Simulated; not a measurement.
# Ce2BiO2, PBE: a self-consistent calculation at fixed positions

Program: an electronic-structure code (development build), plane waves with its own PAW datasets. The cell is strained, with displaced atoms. It was generated, and needn't be a real material.

## Input

Lengths are in Å, energies in eV and positions fractional. Keys for the starting density, mixing and convergence are left out.

```yaml
crystal:
  lattice:
    - [0.038501, 3.999324, -0.06437]
    - [4.027253, 0.038501, -0.028102]
    - [2.080722, 2.128504, -7.068163]
  atoms:
    - { symbol: Ce, position: [0.337827, 0.367714, 0.294891] }
    - { symbol: Ce, position: [0.680432, 0.687129, 0.685715] }
    - { symbol: Bi, position: [0.02178, 0.002887, 0.962189] }
    - { symbol: O, position: [0.228853, 0.718605, 0.512739] }
    - { symbol: O, position: [0.79903, 0.250602, 0.50742] }
kpoints:
  mp_grid: { grid: [5, 5, 3], shift: [0.5, 0.5, 0.0] }
magnetization:
  spin_polarized: false
scf:
  occupations: { method: fermi_dirac }
  lower_state_search: "off"
hamiltonian:
  pseudopotentials: { kind: paw }
  xc: pbe
basis:
  ecutwfc: 420
```

## Result

- Free energy: -26689.8020 eV per cell, -5337.9604 eV per atom (its zero depends on the PAW datasets)
- Energy extrapolated to zero smearing: -26689.6086 eV per cell
- Valence electrons: 51
- k-points at the start of the run: 38
- Spin: not polarised

Electrons near each atom are the smooth valence density's integral over a sphere (radii in Å: Ce 1.40, Bi 1.40, O 0.95). The spheres may overlap, only waves up to 11 Å⁻¹ are summed, and the values aren't ionic charges.

| Atom | Electrons |
|---|---|
| Ce 1 | 9.28 |
| Ce 2 | 9.40 |
| Bi 3 | 12.95 |
| O 4 | 5.66 |
| O 5 | 5.67 |

Long-wave Fourier components of the smooth valence density, as its integral over the cell times exp(-iG·r), in electrons:

| h k l | d, Å | Re | Im |
|---|---|---|---|
| 0 0 1 | 7.019 | -5.20 | 3.47 |
| 0 1 1 | 3.884 | 2.77 | 3.11 |
| 1 0 1 | 3.877 | -0.74 | 1.28 |
| 0 1 0 | 3.857 | 2.17 | 0.95 |
| 1 0 0 | 3.813 | 6.05 | -1.19 |
| 0 0 2 | 3.509 | 9.19 | 1.87 |
| 1 0 2 | 3.088 | 18.3 | 2.89 |
| 0 1 2 | 3.072 | 15.7 | 3.13 |
| 0 1 -1 | 3.032 | 17.6 | -3.93 |
| 1 0 -1 | 2.993 | 14.1 | -3.87 |
| 1 1 1 | 2.864 | 7.32 | -0.34 |
| 1 -1 0 | 2.810 | 6.91 | 1.67 |
| 1 1 2 | 2.682 | 13.2 | 1.33 |
| 1 1 0 | 2.622 | 11.0 | -0.13 |

This state isn't known to be the ground state.
